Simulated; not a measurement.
# Cl2LiFe, PBE with spin-orbit coupling: a self-consistent calculation at fixed positions

Program: an electronic-structure code (development build), plane waves with its own PAW datasets. The cell is a known structure type with other elements put in, then strained and with its atoms displaced. It was generated, and needn't be a real material.

## Input

Lengths are in Å, energies in eV and positions fractional. Keys for the starting density, mixing and convergence are left out.

```yaml
crystal:
  lattice:
    - [3.688718, -0.019335, -0.000705]
    - [-1.861104, 3.210205, -0.006136]
    - [0.009993, -2.146111, 6.034641]
  atoms:
    - { symbol: Cl, position: [0.204972, 0.462295, 0.69607] }
    - { symbol: Cl, position: [0.792636, 0.526623, 0.295411] }
    - { symbol: Li, position: [0.993191, 0.997838, 0.002135] }
    - { symbol: Fe, position: [0.536502, 0.011877, 0.497266], spin: 4, spin_axis: [0.61467, 0.55204, 0.56342] }
kpoints:
  mp_grid: { grid: [6, 6, 3], shift: [0.0, 0.0, 0.0] }
magnetization:
  noncollinear: true
  spin_orbit: true
scf:
  occupations: { method: fermi_dirac }
hamiltonian:
  pseudopotentials: { kind: paw_fr }
  xc: pbe
basis:
  ecutwfc: 420
```

## Result

- Free energy: -6846.9067 eV per cell, -1711.7267 eV per atom (its zero depends on the PAW datasets)
- Energy extrapolated to zero smearing: -6846.8566 eV per cell
- Valence electrons: 33
- k-points at the start of the run: 108
- Spin: spinor wavefunctions
- Total spin moment of the cell: about (1.9, 1.7, 1.7) μB

Electrons near each atom are the smooth valence density's integral over a sphere (radii in Å: Cl 1.28, Li 1.40, Fe 1.40). The spheres may overlap, only waves up to 11 Å⁻¹ are summed, and the values aren't ionic charges. The spin moments are the program's own, under a smooth weight round each atom that overlaps its neighbours', so an atom can show some of a neighbour's spin and they needn't add up to the total.

| Atom | Electrons | Spin moment (x, y, z), μB |
|---|---|---|
| Cl 1 | 6.34 | 0.07, 0.06, 0.06 |
| Cl 2 | 6.32 | 0.06, 0.06, 0.06 |
| Li 3 | 2.36 | 0.01, 0.01, 0.01 |
| Fe 4 | 15.52 | 1.61, 1.45, 1.48 |

Long-wave Fourier components of the smooth valence density, as its integral over the cell times exp(-iG·r), in electrons:

| h k l | d, Å | Re | Im |
|---|---|---|---|
| 0 0 1 | 6.030 | -15.7 | -0.38 |
| 1 -1 0 | 3.160 | -10.4 | 1.90 |
| 0 1 -1 | 3.154 | -9.09 | 1.15 |
| 1 0 0 | 3.132 | -7.59 | 2.78 |
| 1 -1 1 | 3.027 | 6.62 | -1.56 |
| 0 0 2 | 3.015 | 7.48 | 0.02 |
| 0 1 0 | 3.013 | 6.33 | -1.09 |
| 1 0 -1 | 3.003 | 5.88 | -2.58 |
| 0 1 -2 | 2.618 | 17.3 | -1.18 |
| 1 -1 -1 | 2.616 | 17.5 | -2.04 |
| 1 0 1 | 2.599 | 16.5 | -2.02 |
| 1 -1 2 | 2.403 | -5.29 | 1.29 |
| 0 1 1 | 2.392 | -6.06 | 0.72 |
| 1 0 -2 | 2.392 | -6.44 | 2.65 |

This state isn't known to be the ground state.
